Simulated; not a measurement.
# YPd2Si2, PBE: a self-consistent calculation at fixed positions

Program: an electronic-structure code (development build), plane waves with its own PAW datasets. The cell is strained, with displaced atoms. It was generated, and needn't be a real material.

## Input

Lengths are in Å, energies in eV and positions fractional. Keys for the starting density, mixing and convergence are left out.

```yaml
crystal:
  lattice:
    - [0.061115, 3.996364, 0.122743]
    - [4.236118, 0.061115, -0.054673]
    - [2.21384, 1.882311, -4.76412]
  atoms:
    - { symbol: "Y", position: [0.06115, 0.966674, 0.015073] }
    - { symbol: Pd, position: [0.762028, 0.297309, 0.471168] }
    - { symbol: Pd, position: [0.257067, 0.798904, 0.511289] }
    - { symbol: Si, position: [0.387175, 0.382076, 0.239099] }
    - { symbol: Si, position: [0.668145, 0.6402, 0.74312] }
kpoints:
  mp_grid: { grid: [5, 5, 4], shift: [0.0, 0.5, 0.5] }
magnetization:
  spin_polarized: false
scf:
  occupations: { method: fermi_dirac }
  lower_state_search: "off"
hamiltonian:
  pseudopotentials: { kind: paw }
  xc: pbe
basis:
  ecutwfc: 420
```

## Result

- Free energy: -19069.6500 eV per cell, -3813.9300 eV per atom (its zero depends on the PAW datasets)
- Energy extrapolated to zero smearing: -19069.6143 eV per cell
- Valence electrons: 55
- k-points at the start of the run: 50
- Spin: not polarised

Electrons near each atom are the smooth valence density's integral over a sphere (radii in Å: Y 1.40, Pd 1.40, Si 1.40). The spheres may overlap, only waves up to 11 Å⁻¹ are summed, and the values aren't ionic charges.

| Atom | Electrons |
|---|---|
| Y 1 | 8.95 |
| Pd 2 | 17.76 |
| Pd 3 | 17.80 |
| Si 4 | 4.09 |
| Si 5 | 3.91 |

Long-wave Fourier components of the smooth valence density, as its integral over the cell times exp(-iG·r), in electrons:

| h k l | d, Å | Re | Im |
|---|---|---|---|
| 0 0 1 | 4.790 | -21.8 | -2.40 |
| 0 1 1 | 3.913 | 0.42 | 1.74 |
| 0 1 0 | 3.833 | 4.09 | 1.56 |
| 1 0 0 | 3.766 | 4.27 | -2.13 |
| 1 0 1 | 3.605 | 5.94 | -2.65 |
| 1 1 1 | 2.949 | -14.8 | 5.17 |
| 1 -1 0 | 2.860 | -15.8 | -8.38 |
| 0 1 2 | 2.584 | 10.3 | -0.86 |
| 1 0 -1 | 2.572 | 2.18 | -1.12 |
| 1 1 0 | 2.541 | 22.7 | -7.78 |
| 1 -1 -1 | 2.526 | 22.9 | 1.73 |
| 0 1 -1 | 2.516 | 6.98 | 0.30 |
| 1 1 2 | 2.482 | 22.3 | -6.19 |
| 1 0 2 | 2.421 | -0.66 | -2.40 |

This state isn't known to be the ground state.
